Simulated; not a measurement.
# Si2PrRh2, r2SCAN: a self-consistent calculation at fixed positions

Program: an electronic-structure code (development build), plane waves with its own PAW datasets. The cell is a known structure type with other elements put in, then strained and with its atoms displaced. It was generated, and needn't be a real material.

## Input

Lengths are in Å, energies in eV and positions fractional. Keys for the starting density, mixing and convergence are left out.

```yaml
crystal:
  lattice:
    - [0.042315, 4.070403, -0.035079]
    - [4.017411, 0.042315, -0.051375]
    - [2.094531, 2.100514, -5.074051]
  atoms:
    - { symbol: Si, position: [0.391542, 0.311542, 0.254261] }
    - { symbol: Si, position: [0.636103, 0.611909, 0.726824] }
    - { symbol: Pr, position: [0.969455, 0.911986, 0.037834] }
    - { symbol: Rh, position: [0.802011, 0.262621, 0.481988] }
    - { symbol: Rh, position: [0.239537, 0.720064, 0.528351] }
kpoints:
  mp_grid: { grid: [5, 5, 4], shift: [0.0, 0.5, 0.0] }
magnetization:
  spin_polarized: false
scf:
  occupations: { method: gaussian, width: 0.2133 }
  lower_state_search: standard
hamiltonian:
  pseudopotentials: { kind: paw }
  xc: r2scan
basis:
  ecutwfc: 500
```

## Result

- Free energy: -21060.8704 eV per cell, -4212.1741 eV per atom (its zero depends on the PAW datasets)
- Energy extrapolated to zero smearing: -21060.7593 eV per cell
- Valence electrons: 55
- k-points at the start of the run: 51
- Spin: not polarised

Electrons near each atom are the smooth valence density's integral over a sphere (radii in Å: Si 1.40, Pr 1.40, Rh 1.40). The spheres may overlap, only waves up to 11 Å⁻¹ are summed, and the values aren't ionic charges.

| Atom | Electrons |
|---|---|
| Si 1 | 4.00 |
| Si 2 | 4.09 |
| Pr 3 | 10.47 |
| Rh 4 | 16.77 |
| Rh 5 | 16.77 |

Long-wave Fourier components of the smooth valence density, as its integral over the cell times exp(-iG·r), in electrons:

| h k l | d, Å | Re | Im |
|---|---|---|---|
| 0 0 1 | 5.029 | -19.7 | -1.31 |
| 1 0 1 | 3.795 | 3.84 | -0.03 |
| 0 1 1 | 3.763 | 4.06 | 1.49 |
| 1 0 0 | 3.750 | 9.50 | 1.00 |
| 0 1 0 | 3.697 | 0.79 | 3.14 |
| 1 1 1 | 2.888 | -13.9 | 5.23 |
| 1 -1 0 | 2.829 | -13.7 | 1.37 |
| 1 0 2 | 2.609 | 3.59 | -0.83 |
| 0 1 2 | 2.606 | 8.27 | 0.67 |
| 1 0 -1 | 2.566 | -1.37 | 2.28 |
| 0 1 -1 | 2.542 | 8.98 | 3.62 |
| 1 1 2 | 2.538 | 22.0 | -1.51 |
| 0 0 2 | 2.514 | 19.6 | -3.14 |
| 1 1 0 | 2.472 | 19.4 | 1.33 |

This state isn't known to be the ground state.
